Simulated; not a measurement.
# Y2As4Cu2F3KMn, r2SCAN +U: a self-consistent calculation at fixed positions

Program: an electronic-structure code (development build), plane waves with its own PAW datasets. The cell is a stack of two films. It was generated, and needn't be a real material.

## Input

Lengths are in Å, energies in eV and positions fractional. Keys for the starting density, mixing and convergence are left out.

```yaml
crystal:
  lattice:
    - [4.024774, 0.017348, 0.046175]
    - [0.017348, 4.001348, -0.052936]
    - [0.163822, -0.187813, 15.018321]
  atoms:
    - { symbol: "Y", position: [0.00435, 0.141675, 0.232471] }
    - { symbol: "Y", position: [0.476341, 0.511238, 0.545771] }
    - { symbol: As, position: [0.481697, 0.981028, 0.08705] }
    - { symbol: As, position: [0.993179, 0.536334, 0.074318] }
    - { symbol: As, position: [0.391966, 0.52562, 0.284701] }
    - { symbol: As, position: [0.056591, 0.027459, 0.500846] }
    - { symbol: Cu, position: [0.499576, 0.052104, 0.384329] }
    - { symbol: Cu, position: [0.933762, 0.610662, 0.400604] }
    - { symbol: F, position: [0.058974, 0.506018, 0.876724] }
    - { symbol: F, position: [0.582634, 0.953461, 0.888274] }
    - { symbol: F, position: [0.520052, 0.402251, 0.740058] }
    - { symbol: K, position: [0.006255, 0.049978, 0.748137] }
    - { symbol: Mn, position: [0.574313, 0.497206, 0.899428] }
kpoints:
  mp_grid: { grid: [5, 5, 2], shift: [0.0, 0.5, 0.5] }
magnetization:
  spin_polarized: false
scf:
  occupations: { method: fermi_dirac }
  lower_state_search: "off"
hamiltonian:
  pseudopotentials: { kind: paw }
  xc: r2scan
  hubbard:
    projectors: all-electron-ortho-atomic
    sites:
      - { species: Cu, l: d, u_eff: 6.88 }
      - { species: Mn, l: d, u_eff: 2.97 }
basis:
  ecutwfc: 500
```

## Result

- Free energy: -48317.4060 eV per cell, -3716.7235 eV per atom (its zero depends on the PAW datasets)
- Energy extrapolated to zero smearing: -48317.3125 eV per cell
- Valence electrons: 165
- k-points at the start of the run: 25
- Spin: not polarised

Electrons near each atom are the smooth valence density's integral over a sphere (radii in Å: Y 1.40, As 1.40, Cu 1.40, F 0.96, K 1.40, Mn 1.40). The spheres may overlap, only waves up to 11 Å⁻¹ are summed, and the values aren't ionic charges.

| Atom | Electrons |
|---|---|
| Y 1 | 9.11 |
| Y 2 | 8.86 |
| As 3 | 13.91 |
| As 4 | 13.88 |
| As 5 | 14.42 |
| As 6 | 14.37 |
| Cu 7 | 18.69 |
| Cu 8 | 18.73 |
| F 9 | 6.75 |
| F 10 | 6.77 |
| F 11 | 6.70 |
| K 12 | 7.89 |
| Mn 13 | 14.42 |

Eigenvalues of the Hubbard occupation matrices (for one spin):

- Cu 7 3d: 0.98 0.98 0.99 0.99 0.99
- Cu 8 3d: 0.97 0.98 0.99 0.99 0.99
- Mn 13 3d: 0.07 0.12 0.54 0.99 0.99

Long-wave Fourier components of the smooth valence density, as its integral over the cell times exp(-iG·r), in electrons:

| h k l | d, Å | Re | Im |
|---|---|---|---|
| 0 0 1 | 15.012 | -8.74 | -25.9 |
| 0 0 2 | 7.506 | 13.3 | 36.0 |
| 0 0 3 | 5.004 | -7.22 | -22.6 |
| 1 0 0 | 4.024 | -9.31 | -0.48 |
| 0 1 0 | 4.000 | -10.5 | 0.39 |
| 1 0 1 | 3.909 | -17.2 | 3.34 |
| 0 1 -1 | 3.890 | -18.1 | 6.27 |
| 1 0 -1 | 3.865 | -1.58 | 7.79 |
| 0 1 1 | 3.841 | -7.59 | -3.80 |
| 0 0 4 | 3.753 | -19.7 | -8.42 |
| 1 0 2 | 3.580 | -2.13 | -6.46 |
| 0 1 -2 | 3.569 | 10.6 | 22.5 |
| 1 0 -2 | 3.514 | 17.5 | 16.4 |
| 0 1 2 | 3.493 | 0.25 | 0.95 |

This state isn't known to be the ground state.
